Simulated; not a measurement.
# Se4N4C4Ca2, r2SCAN: a self-consistent calculation at fixed positions

Program: an electronic-structure code (development build), plane waves with its own PAW datasets. The cell is a known structure type with other elements put in, at an estimated volume. It was generated, and needn't be a real material.

## Input

Lengths are in Å, energies in eV and positions fractional. Keys for the starting density, mixing and convergence are left out.

```yaml
crystal:
  lattice:
    - [4.925716, 3.290298, 0.0]
    - [4.925716, -3.290298, 0.0]
    - [0.115396, 0.0, -8.062757]
  atoms:
    - { symbol: Se, position: [0.7378, 0.8571, 0.32446] }
    - { symbol: Se, position: [0.1429, 0.2622, 0.17554] }
    - { symbol: Se, position: [0.2622, 0.1429, 0.67554] }
    - { symbol: Se, position: [0.8571, 0.7378, 0.82446] }
    - { symbol: "N", position: [0.7714, 0.3418, 0.5504] }
    - { symbol: "N", position: [0.6582, 0.2286, 0.9496] }
    - { symbol: "N", position: [0.2286, 0.6582, 0.4496] }
    - { symbol: "N", position: [0.3418, 0.7714, 0.0504] }
    - { symbol: C, position: [0.9764, 0.256, 0.6015] }
    - { symbol: C, position: [0.744, 0.0236, 0.8985] }
    - { symbol: C, position: [0.0236, 0.744, 0.3985] }
    - { symbol: C, position: [0.256, 0.9764, 0.1015] }
    - { symbol: Ca, position: [0.59235, 0.40765, 0.25] }
    - { symbol: Ca, position: [0.40765, 0.59235, 0.75] }
kpoints:
  mp_grid: { grid: [4, 4, 3], shift: [0.5, 0.5, 0.5] }
magnetization:
  spin_polarized: false
scf:
  occupations: { method: fermi_dirac }
  lower_state_search: "off"
hamiltonian:
  pseudopotentials: { kind: paw }
  xc: r2scan
basis:
  ecutwfc: 500
```

## Result

- Free energy: -28106.1591 eV per cell, -2007.5828 eV per atom (its zero depends on the PAW datasets)
- Energy extrapolated to zero smearing: -28106.1591 eV per cell
- Valence electrons: 120
- k-points at the start of the run: 16
- Spin: not polarised

Electrons near each atom are the smooth valence density's integral over a sphere (radii in Å: Se 1.40, N 1.02, C 1.06, Ca 1.40). The spheres may overlap, only waves up to 11 Å⁻¹ are summed, and the values aren't ionic charges.

| Atom | Electrons |
|---|---|
| Se 1 | 15.53 |
| Se 2 | 15.53 |
| Se 3 | 15.53 |
| Se 4 | 15.53 |
| N 5 | 5.29 |
| N 6 | 5.29 |
| N 7 | 5.29 |
| N 8 | 5.29 |
| C 9 | 4.80 |
| C 10 | 4.80 |
| C 11 | 4.80 |
| C 12 | 4.80 |
| Ca 13 | 8.31 |
| Ca 14 | 8.31 |

Long-wave Fourier components of the smooth valence density, as its integral over the cell times exp(-iG·r), in electrons:

| h k l | d, Å | Re | Im |
|---|---|---|---|
| 0 1 0 | 5.472 | 4.70 | 0.00 |
| 1 0 0 | 5.472 | 4.70 | 0.00 |
| 1 1 0 | 4.925 | -15.4 | 0.00 |
| 0 1 1 | 4.545 | -2.09 | 0.00 |
| 1 0 1 | 4.545 | 2.09 | 0.00 |
| 0 1 -1 | 4.511 | 6.12 | 0.00 |
| 1 0 -1 | 4.511 | -6.12 | 0.00 |
| 0 0 2 | 4.031 | -27.1 | 0.00 |
| 1 -1 0 | 3.290 | 23.7 | 0.00 |
| 0 1 2 | 3.258 | -34.7 | 0.00 |
| 1 0 2 | 3.258 | -34.7 | 0.00 |
| 0 1 -2 | 3.233 | 37.1 | 0.00 |
| 1 0 -2 | 3.233 | 37.1 | 0.00 |
| 1 1 2 | 3.142 | -15.0 | 0.00 |

This state isn't known to be the ground state.
